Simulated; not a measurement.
# Ga2PrPt2, PBE: a self-consistent calculation at fixed positions

Program: an electronic-structure code (development build), plane waves with its own PAW datasets. The cell is a known structure type with other elements put in, at an estimated volume. It was generated, and needn't be a real material.

## Input

Lengths are in Å, energies in eV and positions fractional. Keys for the starting density, mixing and convergence are left out.

```yaml
crystal:
  lattice:
    - [0.0, 4.385563, 0.0]
    - [4.385563, 0.0, 0.0]
    - [2.192781, 2.192781, -5.054972]
  atoms:
    - { symbol: Ga, position: [0.375, 0.375, 0.25] }
    - { symbol: Ga, position: [0.625, 0.625, 0.75] }
    - { symbol: Pr, position: [0.0, 0.0, 0.0] }
    - { symbol: Pt, position: [0.75, 0.25, 0.5] }
    - { symbol: Pt, position: [0.25, 0.75, 0.5] }
kpoints:
  mp_grid: { grid: [5, 5, 4], shift: [0.0, 0.0, 0.0] }
magnetization:
  spin_polarized: false
scf:
  occupations: { method: tetrahedron }
  lower_state_search: "off"
hamiltonian:
  pseudopotentials: { kind: paw }
  xc: pbe
basis:
  ecutwfc: 420
```

## Result

- Free energy: -39550.0937 eV per cell, -7910.0187 eV per atom (its zero depends on the PAW datasets)
- Valence electrons: 75
- k-points at the start of the run: 33
- Spin: not polarised

Electrons near each atom are the smooth valence density's integral over a sphere (radii in Å: Ga 1.40, Pr 1.40, Pt 1.40). The spheres may overlap, only waves up to 11 Å⁻¹ are summed, and the values aren't ionic charges.

| Atom | Electrons |
|---|---|
| Ga 1 | 12.36 |
| Ga 2 | 12.36 |
| Pr 3 | 10.35 |
| Pt 4 | 17.04 |
| Pt 5 | 17.04 |

Long-wave Fourier components of the smooth valence density, as its integral over the cell times exp(-iG·r), in electrons:

| h k l | d, Å | Re | Im |
|---|---|---|---|
| 0 0 1 | 5.055 | -20.6 | 0.00 |
| 0 1 0 | 4.023 | -6.93 | 0.00 |
| 0 1 1 | 4.023 | -6.93 | 0.00 |
| 1 0 0 | 4.023 | -6.93 | 0.00 |
| 1 0 1 | 4.023 | -6.93 | 0.00 |
| 1 1 1 | 3.101 | 1.84 | 0.00 |
| 1 -1 0 | 3.101 | 1.84 | 0.00 |
| 0 1 2 | 2.672 | 16.6 | 0.00 |
| 1 0 2 | 2.672 | 16.6 | 0.00 |
| 0 1 -1 | 2.672 | 16.6 | 0.00 |
| 1 0 -1 | 2.672 | 16.6 | 0.00 |
| 1 1 0 | 2.643 | 23.5 | 0.00 |
| 1 1 2 | 2.643 | 23.5 | 0.00 |
| 1 -1 1 | 2.643 | 23.5 | 0.00 |

This state isn't known to be the ground state.
